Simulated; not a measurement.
# V2F6, PBE +U: a self-consistent calculation at fixed positions

Program: an electronic-structure code (development build), plane waves with its own PAW datasets. The cell is a slab in vacuum. It was generated, and needn't be a real material.

## Input

Lengths are in Å, energies in eV and positions fractional. Keys for the starting density, mixing and convergence are left out.

```yaml
crystal:
  lattice:
    - [5.085139, 0.0, 0.0]
    - [2.486573, -4.345494, 0.0]
    - [0.0, 0.0, 14.510585]
  atoms:
    - { symbol: V, position: [0.966966, 0.951831, 0.042664] }
    - { symbol: V, position: [0.31068, 0.292668, 0.191251] }
    - { symbol: F, position: [0.396796, 0.953724, 0.26225] }
    - { symbol: F, position: [0.985392, 0.575155, 0.258007] }
    - { symbol: F, position: [0.59106, 0.353865, 0.25311] }
    - { symbol: F, position: [0.25366, 0.617201, 0.107998] }
    - { symbol: F, position: [0.641418, 0.009122, 0.111667] }
    - { symbol: F, position: [0.03134, 0.228886, 0.111024] }
kpoints:
  mp_grid: { grid: [4, 4, 1], shift: [0.0, 0.5, 0.0] }
magnetization:
  spin_polarized: true
scf:
  occupations: { method: fermi_dirac }
hamiltonian:
  pseudopotentials: { kind: paw }
  xc: pbe
  hubbard:
    projectors: all-electron-ortho-atomic
    sites: [{ species: V, l: d, u_eff: 3.6 }]
basis:
  ecutwfc: 420
```

## Result

- Free energy: -10672.3434 eV per cell, -1334.0429 eV per atom (its zero depends on the PAW datasets)
- Energy extrapolated to zero smearing: -10672.3422 eV per cell
- Valence electrons: 68
- k-points at the start of the run: 8
- Spin: collinear
- Total spin moment of the cell: about -2.0 μB

Electrons near each atom are the smooth valence density's integral over a sphere (radii in Å: V 1.40, F 0.96). The spheres may overlap, only waves up to 11 Å⁻¹ are summed, and the values aren't ionic charges. The spin moments are the program's own, from other spheres that don't overlap.

| Atom | Electrons | Spin moment, μB |
|---|---|---|
| V 1 | 12.75 | -1.94 |
| V 2 | 13.30 | 0.79 |
| F 3 | 6.64 | -0.02 |
| F 4 | 6.64 | -0.03 |
| F 5 | 6.65 | -0.01 |
| F 6 | 6.80 | -0.01 |
| F 7 | 6.80 | -0.01 |
| F 8 | 6.78 | 0.00 |

Long-wave Fourier components of the smooth valence density, as its integral over the cell times exp(-iG·r), in electrons:

| h k l | d, Å | Re | Im |
|---|---|---|---|
| 0 0 1 | 14.511 | 31.4 | -49.4 |
| 0 0 2 | 7.255 | -15.2 | -31.7 |
| 0 0 3 | 4.837 | -8.52 | -0.93 |
| 1 0 0 | 4.414 | 4.24 | -9.57 |
| 1 1 0 | 4.364 | -2.41 | 13.7 |
| 0 1 0 | 4.346 | 6.07 | -9.22 |
| 1 0 1 | 4.223 | 0.60 | 0.30 |
| 1 0 -1 | 4.223 | 19.1 | -6.71 |
| 1 1 1 | 4.179 | 14.5 | 18.0 |
| 1 1 -1 | 4.179 | -1.98 | 1.26 |
| 0 1 1 | 4.163 | 0.05 | -0.87 |
| 0 1 -1 | 4.163 | 19.7 | -4.08 |
| 1 0 2 | 3.771 | 7.92 | 2.36 |
| 1 0 -2 | 3.771 | 21.5 | 11.7 |

This state isn't known to be the ground state.
